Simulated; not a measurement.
# Bi2O9PbNb2, PBE: a self-consistent calculation at fixed positions

Program: an electronic-structure code (development build), plane waves with its own PAW datasets. The cell is strained, with displaced atoms. It was generated, and needn't be a real material.

## Input

Lengths are in Å, energies in eV and positions fractional. Keys for the starting density, mixing and convergence are left out.

```yaml
crystal:
  lattice:
    - [-2.718409, 2.670352, -0.061876]
    - [3.10337, 0.097129, 12.81908]
    - [2.726848, 2.678774, 0.101934]
  atoms:
    - { symbol: Bi, position: [0.210033, 0.402041, 0.803286] }
    - { symbol: Bi, position: [0.787108, 0.597303, 0.196787] }
    - { symbol: O, position: [0.24296, 0.498347, 0.230124] }
    - { symbol: O, position: [0.4955, 0.000728, 0.491198] }
    - { symbol: Pb, position: [0.003576, 0.999858, 0.002189] }
    - { symbol: O, position: [0.083485, 0.176715, 0.4163] }
    - { symbol: O, position: [0.400753, 0.82649, 0.094886] }
    - { symbol: Nb, position: [0.429985, 0.826504, 0.587531] }
    - { symbol: Nb, position: [0.596884, 0.174052, 0.408056] }
    - { symbol: O, position: [0.304349, 0.643903, 0.685346] }
    - { symbol: O, position: [0.67994, 0.352693, 0.324691] }
    - { symbol: O, position: [0.907045, 0.825746, 0.596868] }
    - { symbol: O, position: [0.581278, 0.174159, 0.90692] }
    - { symbol: O, position: [0.742716, 0.500387, 0.728033] }
kpoints:
  mp_grid: { grid: [5, 2, 5], shift: [0.5, 0.5, 0.5] }
magnetization:
  spin_polarized: false
scf:
  occupations: { method: fermi_dirac }
  lower_state_search: "off"
hamiltonian:
  pseudopotentials: { kind: paw }
  xc: pbe
basis:
  ecutwfc: 420
```

## Result

- Free energy: -50911.7800 eV per cell, -3636.5557 eV per atom (its zero depends on the PAW datasets)
- Energy extrapolated to zero smearing: -50911.7522 eV per cell
- Valence electrons: 124
- k-points at the start of the run: 25
- Spin: not polarised

Electrons near each atom are the smooth valence density's integral over a sphere (radii in Å: Bi 1.40, O 0.95, Pb 1.40, Nb 1.40). The spheres may overlap, only waves up to 11 Å⁻¹ are summed, and the values aren't ionic charges.

| Atom | Electrons |
|---|---|
| Bi 1 | 12.68 |
| Bi 2 | 12.68 |
| O 3 | 5.69 |
| O 4 | 5.64 |
| Pb 5 | 11.79 |
| O 6 | 5.83 |
| O 7 | 5.81 |
| Nb 8 | 12.20 |
| Nb 9 | 12.18 |
| O 10 | 5.49 |
| O 11 | 5.50 |
| O 12 | 5.84 |
| O 13 | 5.82 |
| O 14 | 5.71 |

Long-wave Fourier components of the smooth valence density, as its integral over the cell times exp(-iG·r), in electrons:

| h k l | d, Å | Re | Im |
|---|---|---|---|
| 0 1 0 | 12.719 | -1.12 | -0.27 |
| 0 2 0 | 6.359 | 8.53 | 0.20 |
| 0 3 0 | 4.240 | -18.3 | 0.57 |
| 0 1 1 | 3.805 | -9.32 | -0.08 |
| 1 -1 0 | 3.784 | -7.90 | 0.46 |
| 1 0 0 | 3.749 | -9.24 | 0.51 |
| 0 0 1 | 3.747 | -7.96 | -0.16 |
| 0 2 1 | 3.552 | 0.41 | -0.52 |
| 1 -2 0 | 3.516 | -0.87 | -0.30 |
| 1 1 0 | 3.434 | 0.06 | 0.08 |
| 0 1 -1 | 3.415 | -0.19 | 0.79 |
| 0 4 0 | 3.180 | -9.92 | -0.20 |
| 0 3 1 | 3.134 | 25.3 | -0.52 |
| 1 -3 0 | 3.096 | 25.4 | -1.40 |

This state isn't known to be the ground state.
